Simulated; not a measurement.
# CrF5Mg, LDA +U with spin-orbit coupling: a self-consistent calculation at fixed positions

Program: an electronic-structure code (development build), plane waves with its own PAW datasets. The cell is a crystal's, with a point defect. It was generated, and needn't be a real material.

## Input

Lengths are in Å, energies in eV and positions fractional. Keys for the starting density, mixing and convergence are left out.

```yaml
crystal:
  lattice:
    - [5.062342, 0.129218, 0.031162]
    - [-2.419265, 4.209281, 0.031437]
    - [-0.047787, -2.802536, 4.405956]
  atoms:
    - { symbol: Cr, position: [0.988059, 0.991653, 0.003935], spin: 3, spin_axis: [0.99966, 0.02552, 0.00615] }
    - { symbol: F, position: [0.26175, 0.910811, 0.765009] }
    - { symbol: F, position: [0.874091, 0.112483, 0.769478] }
    - { symbol: F, position: [0.659875, 0.516979, 0.75802] }
    - { symbol: F, position: [0.754655, 0.104379, 0.241174] }
    - { symbol: F, position: [0.335922, 0.482069, 0.252502] }
    - { symbol: Mg, position: [0.502023, 0.991187, 0.48498] }
kpoints:
  mp_grid: { grid: [4, 5, 4], shift: [0.5, 0.0, 0.5] }
magnetization:
  noncollinear: true
  spin_orbit: true
scf:
  occupations: { method: fermi_dirac }
hamiltonian:
  pseudopotentials: { kind: paw_fr }
  xc: lda
  hubbard:
    projectors: all-electron-ortho-atomic
    sites: [{ species: Cr, l: d, u_eff: 1.89 }]
basis:
  ecutwfc: 420
```

## Result

- Free energy: -9197.3451 eV per cell, -1313.9064 eV per atom (its zero depends on the PAW datasets)
- Energy extrapolated to zero smearing: -9197.3449 eV per cell
- Valence electrons: 59
- k-points at the start of the run: 80
- Spin: spinor wavefunctions
- Total spin moment of the cell: about (3.0, 0.1, 0.0) μB

Electrons near each atom are the smooth valence density's integral over a sphere (radii in Å: Cr 1.40, F 0.96, Mg 1.40). The spheres may overlap, only waves up to 11 Å⁻¹ are summed, and the values aren't ionic charges. The spin moments are the program's own, under a smooth weight round each atom that overlaps its neighbours', so an atom can show some of a neighbour's spin and they needn't add up to the total.

| Atom | Electrons | Spin moment (x, y, z), μB |
|---|---|---|
| Cr 1 | 14.70 | 2.55, 0.07, 0.02 |
| F 2 | 6.71 | 0.15, 0.00, 0.00 |
| F 3 | 6.74 | 0.26, 0.01, 0.00 |
| F 4 | 6.75 | 0.24, 0.01, 0.00 |
| F 5 | 6.76 | 0.25, 0.01, 0.00 |
| F 6 | 6.74 | 0.19, 0.01, 0.00 |
| Mg 7 | 9.91 | 0.01, 0.00, 0.00 |

Eigenvalues of the Hubbard occupation matrices (spin and orbital together):

- Cr 1 3d: 0.10 0.11 0.12 0.18 0.22 0.25 0.28 0.97 0.98 0.98

Long-wave Fourier components of the smooth valence density, as its integral over the cell times exp(-iG·r), in electrons:

| h k l | d, Å | Re | Im |
|---|---|---|---|
| 0 0 1 | 4.436 | 4.99 | 5.43 |
| 1 0 0 | 4.250 | 0.33 | 5.38 |
| 1 -1 0 | 4.055 | 3.62 | 7.21 |
| 0 1 -1 | 4.040 | 8.47 | -4.38 |
| 1 0 -1 | 3.665 | 20.4 | -2.68 |
| 0 1 0 | 3.628 | 20.0 | -3.48 |
| 1 -1 1 | 3.584 | 30.6 | 0.87 |
| 1 0 1 | 2.692 | 13.5 | 4.52 |
| 1 -1 -1 | 2.623 | 3.45 | -0.92 |
| 0 1 -2 | 2.598 | 13.2 | 3.01 |
| 1 1 -1 | 2.537 | -0.95 | -3.80 |
| 2 -1 0 | 2.529 | 7.18 | 4.51 |
| 1 -2 1 | 2.427 | 5.83 | -2.76 |
| 0 1 1 | 2.280 | -1.06 | 2.69 |

This state isn't known to be the ground state.
